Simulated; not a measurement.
# Rb2Pb2Mn2, PBE: a self-consistent calculation at fixed positions

Program: an electronic-structure code (development build), plane waves with its own PAW datasets. The cell is a known structure type with other elements put in, then strained and with its atoms displaced. It was generated, and needn't be a real material.

## Input

Lengths are in Å, energies in eV and positions fractional. Keys for the starting density, mixing and convergence are left out.

```yaml
crystal:
  lattice:
    - [4.767498, 0.0077, 0.003397]
    - [0.0077, 4.776864, 0.021013]
    - [0.005959, 0.036865, 8.291589]
  atoms:
    - { symbol: Rb, position: [0.024516, 0.485462, 0.658347] }
    - { symbol: Rb, position: [0.494758, 0.006004, 0.338917] }
    - { symbol: Pb, position: [0.014325, 0.501901, 0.183807] }
    - { symbol: Pb, position: [0.493714, 0.994212, 0.808894] }
    - { symbol: Mn, position: [0.987701, 0.009465, 0.01429] }
    - { symbol: Mn, position: [0.482896, 0.505307, 0.000947] }
kpoints:
  mp_grid: { grid: [4, 4, 2], shift: [0.5, 0.0, 0.0] }
magnetization:
  spin_polarized: false
scf:
  occupations: { method: fermi_dirac }
  lower_state_search: "off"
hamiltonian:
  pseudopotentials: { kind: paw }
  xc: pbe
basis:
  ecutwfc: 420
```

## Result

- Free energy: -38140.5480 eV per cell, -6356.7580 eV per atom (its zero depends on the PAW datasets)
- Energy extrapolated to zero smearing: -38140.2950 eV per cell
- Valence electrons: 76
- k-points at the start of the run: 16
- Spin: not polarised

Electrons near each atom are the smooth valence density's integral over a sphere (radii in Å: Rb 1.40, Pb 1.40, Mn 1.40). The spheres may overlap, only waves up to 11 Å⁻¹ are summed, and the values aren't ionic charges.

| Atom | Electrons |
|---|---|
| Rb 1 | 7.49 |
| Rb 2 | 7.49 |
| Pb 3 | 12.18 |
| Pb 4 | 12.11 |
| Mn 5 | 14.07 |
| Mn 6 | 14.08 |

Long-wave Fourier components of the smooth valence density, as its integral over the cell times exp(-iG·r), in electrons:

| h k l | d, Å | Re | Im |
|---|---|---|---|
| 0 0 1 | 8.291 | 29.8 | -1.21 |
| 0 1 0 | 4.777 | 0.01 | -0.63 |
| 1 0 0 | 4.768 | -0.08 | -2.95 |
| 0 1 1 | 4.155 | -0.45 | 7.83 |
| 0 0 2 | 4.146 | 5.18 | -3.05 |
| 1 0 1 | 4.136 | 0.56 | -9.89 |
| 1 0 -1 | 4.130 | 0.13 | 9.29 |
| 0 1 -1 | 4.123 | -0.39 | -7.27 |
| 1 1 0 | 3.380 | -4.23 | 1.56 |
| 1 -1 0 | 3.369 | -4.27 | 4.53 |
| 0 1 2 | 3.145 | -1.28 | 16.9 |
| 1 1 1 | 3.138 | 21.2 | -0.20 |
| 1 0 2 | 3.131 | -0.14 | -19.9 |
| 1 -1 -1 | 3.127 | 20.2 | 3.80 |

This state isn't known to be the ground state.
